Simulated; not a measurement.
# K4As4Eu2, r2SCAN: a self-consistent calculation at fixed positions

Program: an electronic-structure code (development build), plane waves with its own PAW datasets. The cell is a known structure type with other elements put in, at an estimated volume. It was generated, and needn't be a real material.

## Input

Lengths are in Å, energies in eV and positions fractional. Keys for the starting density, mixing and convergence are left out.

```yaml
crystal:
  lattice:
    - [0.0, 0.0, 6.94049843]
    - [7.10867917, -3.64904102, 3.47024972]
    - [7.10867917, 3.64904102, -3.47024972]
  atoms:
    - { symbol: K, position: [0.30525, 0.05533, 0.66583], spin: 0.6 }
    - { symbol: K, position: [0.69475, 0.94467, 0.33417], spin: 0.6 }
    - { symbol: K, position: [0.19475, 0.66583, 0.05533], spin: 0.6 }
    - { symbol: K, position: [0.80525, 0.33417, 0.94467], spin: 0.6 }
    - { symbol: As, position: [0.2974, 0.81087, 0.40567], spin: 0.6 }
    - { symbol: As, position: [0.7026, 0.18913, 0.59433], spin: 0.6 }
    - { symbol: As, position: [0.2026, 0.40567, 0.81087], spin: 0.6 }
    - { symbol: As, position: [0.7974, 0.59433, 0.18913], spin: 0.6 }
    - { symbol: Eu, position: [0.25, 0.5, 0.5], spin: -6.0 }
    - { symbol: Eu, position: [0.75, 0.5, 0.5], spin: -6.0 }
kpoints:
  mp_grid: { grid: [4, 3, 3], shift: [0.0, 0.5, 0.5] }
magnetization:
  spin_polarized: true
scf:
  occupations: { method: fermi_dirac, width: 0.0158 }
  lower_state_search: "off"
hamiltonian:
  pseudopotentials: { kind: paw }
  xc: r2scan
basis:
  ecutwfc: 500
```

## Result

- Free energy: -43192.8283 eV per cell, -4319.2828 eV per atom (its zero depends on the PAW datasets)
- Valence electrons: 130
- Spin: collinear
- Total spin moment of the cell: about -10.0 μB

Electrons near each atom are the smooth valence density's integral over a sphere (radii in Å: K 1.40, As 1.40, Eu 1.40). The spheres may overlap, only waves up to 11 Å⁻¹ are summed, and the values aren't ionic charges. The spin moments are the program's own, from other spheres that don't overlap.

| Atom | Electrons | Spin moment, μB |
|---|---|---|
| K 1 | 7.82 | 0.01 |
| K 2 | 7.82 | 0.01 |
| K 3 | 7.82 | 0.01 |
| K 4 | 7.82 | 0.01 |
| As 5 | 14.06 | 0.42 |
| As 6 | 14.06 | 0.42 |
| As 7 | 14.06 | 0.42 |
| As 8 | 14.06 | 0.42 |
| Eu 9 | 14.95 | -6.39 |
| Eu 10 | 14.95 | -6.39 |

Long-wave Fourier components of the smooth valence density, as its integral over the cell times exp(-iG·r), in electrons:

| h k l | d, Å | Re | Im |
|---|---|---|---|
| 0 1 1 | 7.109 | 36.0 | 0.00 |
| 0 0 1 | 6.493 | -35.2 | 0.00 |
| 0 1 0 | 6.493 | -35.2 | 0.00 |
| 1 1 1 | 4.106 | -21.8 | 0.00 |
| 1 -1 -1 | 4.106 | 21.8 | 0.00 |
| 1 0 -2 | 4.106 | -21.8 | 0.00 |
| 1 2 0 | 4.106 | 21.8 | 0.00 |
| 0 1 2 | 3.975 | -24.7 | 0.00 |
| 0 2 1 | 3.975 | -24.7 | 0.00 |
| 0 1 -1 | 3.649 | -33.1 | 0.00 |
| 0 2 2 | 3.554 | -40.3 | 0.00 |
| 2 1 -1 | 3.470 | 45.1 | 0.00 |
| 0 0 2 | 3.246 | 16.3 | 0.00 |
| 0 2 0 | 3.246 | 16.3 | 0.00 |

This state isn't known to be the ground state.
